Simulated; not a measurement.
# PdSbPr, PBE: a self-consistent calculation at fixed positions

Program: an electronic-structure code (development build), plane waves with its own PAW datasets. The cell is a known structure type with other elements put in, then strained and with its atoms displaced. It was generated, and needn't be a real material.

## Input

Lengths are in Å, energies in eV and positions fractional. Keys for the starting density, mixing and convergence are left out.

```yaml
crystal:
  lattice:
    - [-0.044267, 3.375637, 3.47405]
    - [3.399987, -0.0157, 3.445483]
    - [3.280927, 3.22801, 0.10336]
  atoms:
    - { symbol: Pd, position: [0.991471, 0.995989, 0.998986] }
    - { symbol: Sb, position: [0.488634, 0.503511, 0.504818] }
    - { symbol: Pr, position: [0.245239, 0.253026, 0.243425] }
kpoints:
  mp_grid: { grid: [5, 5, 5], shift: [0.0, 0.0, 0.0] }
magnetization:
  spin_polarized: false
scf:
  occupations: { method: fermi_dirac }
  lower_state_search: "off"
hamiltonian:
  pseudopotentials: { kind: paw }
  xc: pbe
basis:
  ecutwfc: 420
```

## Result

- Free energy: -20392.1480 eV per cell, -6797.3827 eV per atom (its zero depends on the PAW datasets)
- Energy extrapolated to zero smearing: -20391.9729 eV per cell
- Valence electrons: 46
- k-points at the start of the run: 63
- Spin: not polarised

Electrons near each atom are the smooth valence density's integral over a sphere (radii in Å: Pd 1.40, Sb 1.40, Pr 1.40). The spheres may overlap, only waves up to 11 Å⁻¹ are summed, and the values aren't ionic charges.

| Atom | Electrons |
|---|---|
| Pd 1 | 17.23 |
| Sb 2 | 13.30 |
| Pr 3 | 10.65 |

Long-wave Fourier components of the smooth valence density, as its integral over the cell times exp(-iG·r), in electrons:

| h k l | d, Å | Re | Im |
|---|---|---|---|
| 1 0 0 | 3.965 | 3.31 | -7.73 |
| 0 1 0 | 3.918 | 2.92 | -7.03 |
| 1 1 1 | 3.892 | 2.62 | 8.52 |
| 0 0 1 | 3.736 | 3.37 | -6.81 |
| 1 1 0 | 3.405 | 15.9 | 1.43 |
| 0 1 1 | 3.359 | 15.9 | -0.26 |
| 1 0 1 | 3.305 | 15.7 | 0.69 |
| 2 1 1 | 2.421 | 20.5 | 2.29 |
| 1 2 1 | 2.420 | 20.6 | 1.15 |
| 1 -1 0 | 2.416 | 20.6 | 1.13 |
| 1 0 -1 | 2.364 | 19.9 | 1.11 |
| 0 1 -1 | 2.325 | 19.5 | 0.01 |
| 1 1 2 | 2.299 | 19.2 | 1.07 |
| 2 2 1 | 2.072 | 1.80 | -1.75 |

This state isn't known to be the ground state.
